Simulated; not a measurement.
# VO3La, PBE +U: a self-consistent calculation at fixed positions

Program: an electronic-structure code (development build), plane waves with its own PAW datasets. The cell is a known structure type with other elements put in, at an estimated volume. It was generated, and needn't be a real material.

## Input

Lengths are in Å, energies in eV and positions fractional. Keys for the starting density, mixing and convergence are left out.

```yaml
crystal:
  lattice:
    - [4.08385758, 0.0, 0.0]
    - [0.0, 4.08385758, 0.0]
    - [0.0, 0.0, 4.08385758]
  atoms:
    - { symbol: V, position: [0.0, 0.0, 0.0], spin: 2.0 }
    - { symbol: O, position: [0.5, 0.0, 0.0] }
    - { symbol: O, position: [0.0, 0.5, 0.0] }
    - { symbol: O, position: [0.0, 0.0, 0.5] }
    - { symbol: La, position: [0.5, 0.5, 0.5] }
kpoints:
  mp_grid: { grid: [5, 5, 5], shift: [0.5, 0.5, 0.5] }
magnetization:
  spin_polarized: true
scf:
  occupations: { method: gaussian, width: 0.0635 }
hamiltonian:
  pseudopotentials: { kind: paw }
  xc: pbe
  hubbard:
    projectors: all-electron-ortho-atomic
    sites: [{ species: V, l: d, u_eff: 2.59 }]
basis:
  ecutwfc: 420
```

## Result

- Free energy: -10869.3518 eV per cell, -2173.8704 eV per atom (its zero depends on the PAW datasets)
- Energy extrapolated to zero smearing: -10869.3518 eV per cell
- Valence electrons: 42
- k-points at the start of the run: 63 (the crystal's symmetry wasn't imposed)
- Spin: collinear
- Total spin moment of the cell: about 2.0 μB

Electrons near each atom are the smooth valence density's integral over a sphere (radii in Å: V 1.40, O 0.95, La 1.40). The spheres may overlap, only waves up to 11 Å⁻¹ are summed, and the values aren't ionic charges. The spin moments are the program's own, from other spheres that don't overlap.

| Atom | Electrons | Spin moment, μB |
|---|---|---|
| V 1 | 12.60 | 1.53 |
| O 2 | 5.66 | 0.00 |
| O 3 | 5.66 | 0.00 |
| O 4 | 5.66 | 0.00 |
| La 5 | 7.99 | 0.03 |

Eigenvalues of the Hubbard occupation matrices (spin up; spin down):

- V 1 3d: 0.14 0.24 0.24 0.98 0.98; 0.08 0.08 0.10 0.21 0.21

Long-wave Fourier components of the smooth valence density, as the integral over the cell of the density times exp(-iG·r), in electrons:

| h k l | d, Å | Re | Im |
|---|---|---|---|
| 0 0 1 | 4.084 | 9.10 | 0.00 |
| 0 1 0 | 4.084 | 9.10 | 0.00 |
| 1 0 0 | 4.084 | 9.10 | 0.00 |
| 0 1 1 | 2.888 | 7.37 | 0.00 |
| 0 1 -1 | 2.888 | 7.27 | 0.00 |
| 1 0 1 | 2.888 | 7.27 | 0.00 |
| 1 0 -1 | 2.888 | 7.37 | 0.00 |
| 1 1 0 | 2.888 | 7.27 | 0.00 |
| 1 -1 0 | 2.888 | 7.37 | 0.00 |
| 1 1 1 | 2.358 | -6.75 | 0.00 |
| 1 1 -1 | 2.358 | -6.75 | 0.00 |
| 1 -1 1 | 2.358 | -6.75 | 0.00 |
| 1 -1 -1 | 2.358 | -6.67 | 0.00 |
| 0 0 2 | 2.042 | 16.7 | 0.00 |

This state isn't known to be the ground state.
